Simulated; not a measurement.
# Lu2Br2O8CdMgC2, r2SCAN: a self-consistent calculation at fixed positions

Program: an electronic-structure code (development build), plane waves with its own PAW datasets. The cell is a stack of two films. It was generated, and needn't be a real material.

## Input

Lengths are in Å, energies in eV and positions fractional. Keys for the starting density, mixing and convergence are left out.

```yaml
crystal:
  lattice:
    - [4.340756, -0.000275, -7.9e-05]
    - [0.000538, -8.512868, 0.000388]
    - [-0.000128, -0.000322, 7.056504]
  atoms:
    - { symbol: Lu, position: [0.579201, 0.083363, 0.254342] }
    - { symbol: Lu, position: [0.02592, 0.779053, 0.111239] }
    - { symbol: Br, position: [0.052087, 0.326964, 0.368502] }
    - { symbol: Br, position: [0.576565, 0.706755, 0.429746] }
    - { symbol: O, position: [0.055432, 0.988177, 0.280079] }
    - { symbol: O, position: [0.565297, 0.885397, 0.028938] }
    - { symbol: Cd, position: [0.828396, 0.953935, 0.821975] }
    - { symbol: Mg, position: [0.825846, 0.42512, 0.806353] }
    - { symbol: C, position: [0.337603, 0.199062, 0.801242] }
    - { symbol: C, position: [0.307308, 0.684768, 0.844451] }
    - { symbol: O, position: [0.531369, 0.951153, 0.659311] }
    - { symbol: O, position: [0.816591, 0.15923, 0.878371] }
    - { symbol: O, position: [0.077338, 0.930897, 0.653047] }
    - { symbol: O, position: [0.565553, 0.529768, 0.577217] }
    - { symbol: O, position: [0.807143, 0.736379, 0.778305] }
    - { symbol: O, position: [0.034034, 0.527228, 0.573144] }
kpoints:
  mp_grid: { grid: [4, 2, 3], shift: [0.0, 0.5, 0.5] }
magnetization:
  spin_polarized: false
scf:
  occupations: { method: fermi_dirac }
  lower_state_search: "off"
hamiltonian:
  pseudopotentials: { kind: paw }
  xc: r2scan
basis:
  ecutwfc: 500
```

## Result

- Free energy: -50288.8485 eV per cell, -3143.0530 eV per atom (its zero depends on the PAW datasets)
- Energy extrapolated to zero smearing: -50288.6923 eV per cell
- Valence electrons: 150
- k-points at the start of the run: 12
- Spin: not polarised

Electrons near each atom are the smooth valence density's integral over a sphere (radii in Å: Lu 1.40, Br 1.40, O 0.95, Cd 1.40, Mg 1.40, C 1.06). The spheres may overlap, only waves up to 11 Å⁻¹ are summed, and the values aren't ionic charges.

| Atom | Electrons |
|---|---|
| Lu 1 | 22.65 |
| Lu 2 | 22.95 |
| Br 3 | 6.02 |
| Br 4 | 6.26 |
| O 5 | 5.67 |
| O 6 | 5.73 |
| Cd 7 | 21.58 |
| Mg 8 | 8.80 |
| C 9 | 2.93 |
| C 10 | 3.02 |
| O 11 | 5.64 |
| O 12 | 5.65 |
| O 13 | 5.75 |
| O 14 | 5.50 |
| O 15 | 5.54 |
| O 16 | 5.37 |

Long-wave Fourier components of the smooth valence density, as its integral over the cell times exp(-iG·r), in electrons:

| h k l | d, Å | Re | Im |
|---|---|---|---|
| 0 1 0 | 8.513 | 41.7 | 24.3 |
| 0 0 1 | 7.056 | 14.8 | 4.53 |
| 0 1 1 | 5.433 | 14.7 | 1.73 |
| 0 1 -1 | 5.433 | 22.8 | 26.1 |
| 1 0 0 | 4.341 | 15.5 | 32.2 |
| 0 2 0 | 4.256 | 14.5 | 6.33 |
| 1 1 0 | 3.867 | -4.26 | 33.5 |
| 1 -1 0 | 3.867 | -9.57 | -4.55 |
| 1 0 -1 | 3.697 | 30.1 | -0.60 |
| 1 0 1 | 3.697 | -0.70 | 18.7 |
| 0 2 1 | 3.645 | -37.6 | 25.6 |
| 0 2 -1 | 3.645 | -0.08 | -5.74 |
| 0 0 2 | 3.528 | -33.5 | -0.83 |
| 1 1 1 | 3.391 | 21.5 | 26.5 |

This state isn't known to be the ground state.
